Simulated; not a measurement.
# K2Mo2O7, r2SCAN: a self-consistent calculation at fixed positions

Program: an electronic-structure code (development build), plane waves with its own PAW datasets. The cell is a crystal's, with a point defect. It was generated, and needn't be a real material. It carries a charge of +2 e.

## Input

Lengths are in Å, energies in eV and positions fractional. Keys for the starting density, mixing and convergence are left out.

```yaml
crystal:
  lattice:
    - [0.02125, 5.532837, 0.01982]
    - [5.406589, 0.02125, 0.01407]
    - [2.698245, 2.754964, -6.14695]
  atoms:
    - { symbol: K, position: [0.637724, 0.898561, 0.251504] }
    - { symbol: K, position: [0.357066, 0.099825, 0.768993] }
    - { symbol: Mo, position: [0.894309, 0.656307, 0.724621] }
    - { symbol: Mo, position: [0.125393, 0.396401, 0.241196] }
    - { symbol: O, position: [0.652739, 0.26221, 0.945935] }
    - { symbol: O, position: [0.816378, 0.434019, 0.382128] }
    - { symbol: O, position: [0.907495, 0.802936, 0.902827] }
    - { symbol: O, position: [0.348116, 0.693474, 0.089955] }
    - { symbol: O, position: [0.195955, 0.591622, 0.610104] }
    - { symbol: O, position: [0.054364, 0.215442, 0.111054] }
    - { symbol: O, position: [0.732791, 0.850539, 0.572999] }
kpoints:
  mp_grid: { grid: [4, 4, 3], shift: [0.0, 0.5, 0.0] }
magnetization:
  spin_polarized: false
scf:
  occupations: { method: fermi_dirac }
  lower_state_search: "off"
hamiltonian:
  pseudopotentials: { kind: paw }
  xc: r2scan
total_charge: 2
basis:
  ecutwfc: 500
```

## Result

- Free energy: -17007.9133 eV per cell, -1546.1739 eV per atom (its zero depends on the PAW datasets)
- Energy extrapolated to zero smearing: -17007.7460 eV per cell
- Valence electrons: 86
- k-points at the start of the run: 24
- Spin: not polarised

Electrons near each atom are the smooth valence density's integral over a sphere (radii in Å: K 1.40, Mo 1.40, O 0.95). The spheres may overlap, only waves up to 11 Å⁻¹ are summed, and the values aren't ionic charges.

| Atom | Electrons |
|---|---|
| K 1 | 7.92 |
| K 2 | 7.84 |
| Mo 3 | 14.18 |
| Mo 4 | 14.10 |
| O 5 | 5.31 |
| O 6 | 5.70 |
| O 7 | 5.59 |
| O 8 | 5.66 |
| O 9 | 5.77 |
| O 10 | 5.65 |
| O 11 | 5.68 |

Long-wave Fourier components of the smooth valence density, as the integral over the cell of the density times exp(-iG·r), in electrons:

| h k l | d, Å | Re | Im |
|---|---|---|---|
| 0 0 1 | 6.164 | 5.23 | 0.66 |
| 1 0 0 | 5.061 | 13.7 | 5.47 |
| 1 0 1 | 5.034 | -7.30 | -5.10 |
| 0 1 0 | 4.960 | -8.64 | 7.41 |
| 0 1 1 | 4.942 | -8.02 | -2.02 |
| 1 1 1 | 3.882 | -4.03 | -3.74 |
| 1 -1 0 | 3.852 | -5.46 | 5.36 |
| 1 0 -1 | 3.310 | 2.83 | -4.75 |
| 1 1 0 | 3.298 | -22.5 | 6.82 |
| 1 0 2 | 3.288 | -19.0 | 2.71 |
| 0 1 -1 | 3.280 | 16.1 | -11.0 |
| 1 1 2 | 3.272 | 28.8 | 2.72 |
| 1 -1 -1 | 3.268 | -27.1 | -4.69 |
| 1 -1 1 | 3.264 | 30.3 | 3.69 |

This state isn't known to be the ground state.
